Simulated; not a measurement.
# CrS2H, r2SCANh: a self-consistent calculation at fixed positions

Program: an electronic-structure code (development build), plane waves with its own PAW datasets. The cell is a known structure type with other elements put in, then strained and with its atoms displaced. It was generated, and needn't be a real material.

## Input

Lengths are in Å, energies in eV and positions fractional. Keys for the starting density, mixing and convergence are left out.

```yaml
crystal:
  lattice:
    - [3.58275, -0.004599, -0.013521]
    - [-1.795358, 3.133772, -0.006099]
    - [-1.812931, 1.023904, 5.400058]
  atoms:
    - { symbol: Cr, position: [0.979161, 0.995645, 0.984817], spin: 3.0 }
    - { symbol: S, position: [0.621698, 0.40562, 0.808298] }
    - { symbol: S, position: [0.43109, 0.591911, 0.264769] }
    - { symbol: H, position: [0.470805, 0.523482, 0.459125] }
kpoints:
  mp_grid: { grid: [6, 6, 4], shift: [0, 0, 0] }
magnetization:
  spin_polarized: true
scf:
  occupations: { method: fermi_dirac }
hamiltonian:
  pseudopotentials: { kind: paw }
  xc: r2scanh
basis:
  ecutwfc: 500
```

## Result

- Free energy: -5209.1997 eV per cell, -1302.2999 eV per atom (its zero depends on the PAW datasets)
- Energy extrapolated to zero smearing: -5209.1996 eV per cell
- Valence electrons: 27
- k-points at the start of the run: 76
- Spin: collinear
- Total spin moment of the cell: about 3.0 μB

Electrons near each atom are the smooth valence density's integral over a sphere (radii in Å: Cr 1.40, S 1.32, H 0.66). The spheres may overlap, only waves up to 11 Å⁻¹ are summed, and the values aren't ionic charges. The spin moments are the program's own, from other spheres that don't overlap.

| Atom | Electrons | Spin moment, μB |
|---|---|---|
| Cr 1 | 13.41 | 2.69 |
| S 2 | 5.63 | -0.05 |
| S 3 | 5.87 | 0.00 |
| H 4 | 1.14 | 0.00 |

Long-wave Fourier components of the smooth valence density, as its integral over the cell times exp(-iG·r), in electrons:

| h k l | d, Å | Re | Im |
|---|---|---|---|
| 0 0 1 | 5.397 | 12.4 | 0.62 |
| 0 1 0 | 3.079 | 4.22 | 0.27 |
| 1 -1 -1 | 3.059 | 4.05 | -0.29 |
| 1 0 0 | 3.045 | 4.28 | 1.91 |
| 0 1 1 | 2.913 | 11.8 | 0.66 |
| 1 0 -1 | 2.910 | 12.0 | 0.47 |
| 1 -1 0 | 2.903 | 11.5 | 0.77 |
| 0 0 2 | 2.699 | 5.16 | 3.82 |
| 0 1 -1 | 2.487 | 6.30 | -1.39 |
| 1 -1 -2 | 2.471 | 6.51 | -1.50 |
| 1 0 1 | 2.452 | 6.16 | 3.03 |
| 1 0 -2 | 2.254 | 9.42 | 0.50 |
| 0 1 2 | 2.242 | 9.02 | 0.31 |
| 1 -1 1 | 2.242 | 9.18 | 0.16 |

This state isn't known to be the ground state. A hybrid can settle in a wrong state on a partly filled d or f shell, so these values are doubtful.
